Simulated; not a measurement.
# EuPd3Si, PBE: a self-consistent calculation at fixed positions

Program: an electronic-structure code (development build), plane waves with its own PAW datasets. The cell is a known structure type with other elements put in, then strained and with its atoms displaced. It was generated, and needn't be a real material.

## Input

Lengths are in Å, energies in eV and positions fractional. Keys for the starting density, mixing and convergence are left out.

```yaml
crystal:
  lattice:
    - [4.173676, -0.04422, -0.048697]
    - [-0.04422, 4.259651, -0.011508]
    - [-0.048697, -0.011508, 4.323168]
  atoms:
    - { symbol: Eu, position: [0.003316, 0.991746, 0.994776] }
    - { symbol: Pd, position: [0.991729, 0.506088, 0.514162] }
    - { symbol: Pd, position: [0.500909, 0.001816, 0.492353] }
    - { symbol: Pd, position: [0.500163, 0.507079, 0.98569] }
    - { symbol: Si, position: [0.493289, 0.492262, 0.488029] }
kpoints:
  mp_grid: { grid: [4, 4, 4], shift: [0.0, 0.5, 0.5] }
magnetization:
  spin_polarized: false
scf:
  occupations: { method: fermi_dirac }
  lower_state_search: "off"
hamiltonian:
  pseudopotentials: { kind: paw }
  xc: pbe
basis:
  ecutwfc: 420
```

## Result

- Free energy: -30314.5170 eV per cell, -6062.9034 eV per atom (its zero depends on the PAW datasets)
- Energy extrapolated to zero smearing: -30314.0647 eV per cell
- Valence electrons: 75
- k-points at the start of the run: 32
- Spin: not polarised

Electrons near each atom are the smooth valence density's integral over a sphere (radii in Å: Eu 1.40, Pd 1.40, Si 1.40). The spheres may overlap, only waves up to 11 Å⁻¹ are summed, and the values aren't ionic charges.

| Atom | Electrons |
|---|---|
| Eu 1 | 14.87 |
| Pd 2 | 17.91 |
| Pd 3 | 17.85 |
| Pd 4 | 17.81 |
| Si 5 | 5.89 |

Long-wave Fourier components of the smooth valence density, as its integral over the cell times exp(-iG·r), in electrons:

| h k l | d, Å | Re | Im |
|---|---|---|---|
| 0 0 1 | 4.322 | -4.16 | 2.13 |
| 0 1 0 | 4.259 | -4.14 | 1.56 |
| 1 0 0 | 4.172 | -4.12 | 0.49 |
| 0 1 -1 | 3.042 | -0.79 | 3.05 |
| 1 0 -1 | 3.037 | -0.77 | -1.79 |
| 0 1 1 | 3.025 | -1.04 | -1.48 |
| 1 -1 0 | 3.012 | -0.91 | -1.34 |
| 1 0 1 | 2.968 | -0.93 | 0.13 |
| 1 1 0 | 2.950 | -1.00 | -0.08 |
| 1 -1 -1 | 2.486 | 36.5 | 0.09 |
| 1 1 -1 | 2.460 | 36.1 | -0.98 |
| 1 -1 1 | 2.457 | 36.1 | 1.49 |
| 1 1 1 | 2.414 | 35.5 | 0.41 |
| 0 0 2 | 2.161 | 31.2 | 1.27 |

This state isn't known to be the ground state.
